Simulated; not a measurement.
# NaF, revPBE: a self-consistent calculation at fixed positions

Program: an electronic-structure code (development build), plane waves with its own PAW datasets. The cell is a known structure type with other elements put in, then strained and with its atoms displaced. It was generated, and needn't be a real material.

## Input

Lengths are in Å, energies in eV and positions fractional. Keys for the starting density, mixing and convergence are left out.

```yaml
crystal:
  lattice:
    - [0.053978, 2.327182, 2.342874]
    - [2.324226, 0.047625, 2.349228]
    - [2.343044, 2.352354, 0.028806]
  atoms:
    - { symbol: Na, position: [0.082646, 0.986846, 0.00221] }
    - { symbol: F, position: [0.559891, 0.468662, 0.448039] }
kpoints:
  mp_grid: { grid: [7, 7, 7], shift: [0.0, 0.0, 0.5] }
magnetization:
  spin_polarized: false
scf:
  occupations: { method: fermi_dirac }
  lower_state_search: "off"
hamiltonian:
  pseudopotentials: { kind: paw }
  xc: revpbe
basis:
  ecutwfc: 420
```

## Result

- Free energy: -2300.7272 eV per cell, -1150.3636 eV per atom (its zero depends on the PAW datasets)
- Energy extrapolated to zero smearing: -2300.7272 eV per cell
- Valence electrons: 16
- k-points at the start of the run: 172
- Spin: not polarised

Electrons near each atom are the smooth valence density's integral over a sphere (radii in Å: Na 1.40, F 0.96). The spheres may overlap, only waves up to 11 Å⁻¹ are summed, and the values aren't ionic charges.

| Atom | Electrons |
|---|---|
| Na 1 | 8.52 |
| F 2 | 6.75 |

Long-wave Fourier components of the smooth valence density, as its integral over the cell times exp(-iG·r), in electrons:

| h k l | d, Å | Re | Im |
|---|---|---|---|
| 1 1 1 | 2.727 | 0.55 | -3.58 |
| 0 0 1 | 2.682 | 1.42 | -1.77 |
| 0 1 0 | 2.653 | 1.23 | -0.49 |
| 1 0 0 | 2.643 | 0.68 | -1.24 |
| 1 1 0 | 2.331 | 9.98 | -3.34 |
| 1 0 1 | 2.315 | 9.74 | -3.22 |
| 0 1 1 | 2.306 | 9.88 | 2.73 |
| 1 1 2 | 1.660 | 6.80 | -0.59 |
| 1 2 1 | 1.652 | 7.09 | -0.56 |
| 2 1 1 | 1.650 | 5.54 | -4.39 |
| 0 1 -1 | 1.635 | 7.43 | 0.03 |
| 1 0 -1 | 1.627 | 6.16 | -4.09 |
| 1 -1 0 | 1.609 | 6.07 | -4.07 |
| 2 2 1 | 1.417 | -0.03 | -2.79 |

This state isn't known to be the ground state.
